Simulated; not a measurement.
# Cs4F8O2Te2, a composed functional: a self-consistent calculation at fixed positions

Program: an electronic-structure code (development build), plane waves with its own PAW datasets. The cell is strained, with displaced atoms. It was generated, and needn't be a real material.

## Input

Lengths are in Å, energies in eV and positions fractional. Keys for the starting density, mixing and convergence are left out.

```yaml
crystal:
  lattice:
    - [6.681882, 0.038313, 0.001031]
    - [3.29905, -7.219854, 0.100779]
    - [-0.001105, 0.098219, -7.111678]
  atoms:
    - { symbol: Cs, position: [0.566722, 0.870812, 0.746407] }
    - { symbol: Cs, position: [0.435913, 0.124794, 0.254705] }
    - { symbol: F, position: [0.113247, 0.214808, 0.955216] }
    - { symbol: F, position: [0.892414, 0.782279, 0.450047] }
    - { symbol: F, position: [0.327557, 0.794998, 0.053523] }
    - { symbol: F, position: [0.66904, 0.212334, 0.541172] }
    - { symbol: F, position: [0.896675, 0.783752, 0.054955] }
    - { symbol: F, position: [0.115702, 0.209838, 0.550752] }
    - { symbol: F, position: [0.663021, 0.219326, 0.947703] }
    - { symbol: F, position: [0.329109, 0.788884, 0.452232] }
    - { symbol: Cs, position: [0.246649, 0.512198, 0.753236] }
    - { symbol: Cs, position: [0.761311, 0.484046, 0.248217] }
    - { symbol: O, position: [0.774588, 0.449641, 0.74394] }
    - { symbol: O, position: [0.226372, 0.545421, 0.245285] }
    - { symbol: Te, position: [0.891792, 0.216914, 0.748195] }
    - { symbol: Te, position: [0.116128, 0.783905, 0.251525] }
kpoints:
  mp_grid: { grid: [3, 3, 3], shift: [0.5, 0.5, 0.0] }
magnetization:
  spin_polarized: false
scf:
  occupations: { method: fermi_dirac }
  lower_state_search: "off"
hamiltonian:
  pseudopotentials: { kind: paw }
  xc:
    exchange: { pbe: { weight: 1.0, kappa: 0.589, mu: 0.1134 } }
    correlation: pbesol
basis:
  ecutwfc: 420
```

## Result

- Free energy: -43593.3820 eV per cell, -2724.5864 eV per atom (its zero depends on the PAW datasets)
- Energy extrapolated to zero smearing: -43593.3820 eV per cell
- Valence electrons: 136
- k-points at the start of the run: 14
- Spin: not polarised

Electrons near each atom are the smooth valence density's integral over a sphere (radii in Å: Cs 1.40, F 0.96, O 0.95, Te 1.40). The spheres may overlap, only waves up to 11 Å⁻¹ are summed, and the values aren't ionic charges.

| Atom | Electrons |
|---|---|
| Cs 1 | 6.69 |
| Cs 2 | 6.69 |
| F 3 | 6.68 |
| F 4 | 6.69 |
| F 5 | 6.70 |
| F 6 | 6.68 |
| F 7 | 6.70 |
| F 8 | 6.70 |
| F 9 | 6.69 |
| F 10 | 6.71 |
| Cs 11 | 6.68 |
| Cs 12 | 6.68 |
| O 13 | 5.83 |
| O 14 | 5.78 |
| Te 15 | 14.95 |
| Te 16 | 14.95 |

Long-wave Fourier components of the smooth valence density, as its integral over the cell times exp(-iG·r), in electrons:

| h k l | d, Å | Re | Im |
|---|---|---|---|
| 0 1 0 | 7.237 | 2.90 | -0.30 |
| 0 0 1 | 7.110 | -0.70 | -0.74 |
| 1 0 0 | 6.093 | 18.2 | -1.23 |
| 1 1 0 | 6.040 | 18.8 | -0.54 |
| 0 1 -1 | 5.143 | -34.6 | 0.26 |
| 0 1 1 | 5.003 | 33.2 | -0.48 |
| 1 0 1 | 4.652 | -21.5 | -1.00 |
| 1 1 -1 | 4.631 | -20.7 | 0.45 |
| 1 0 -1 | 4.601 | 21.8 | -0.54 |
| 1 1 1 | 4.576 | 20.4 | 0.01 |
| 1 -1 0 | 3.933 | -23.5 | -1.42 |
| 1 2 0 | 3.890 | -21.6 | -0.61 |
| 0 2 0 | 3.618 | -45.3 | 0.94 |
| 0 0 2 | 3.555 | -8.25 | -0.88 |

This state isn't known to be the ground state.
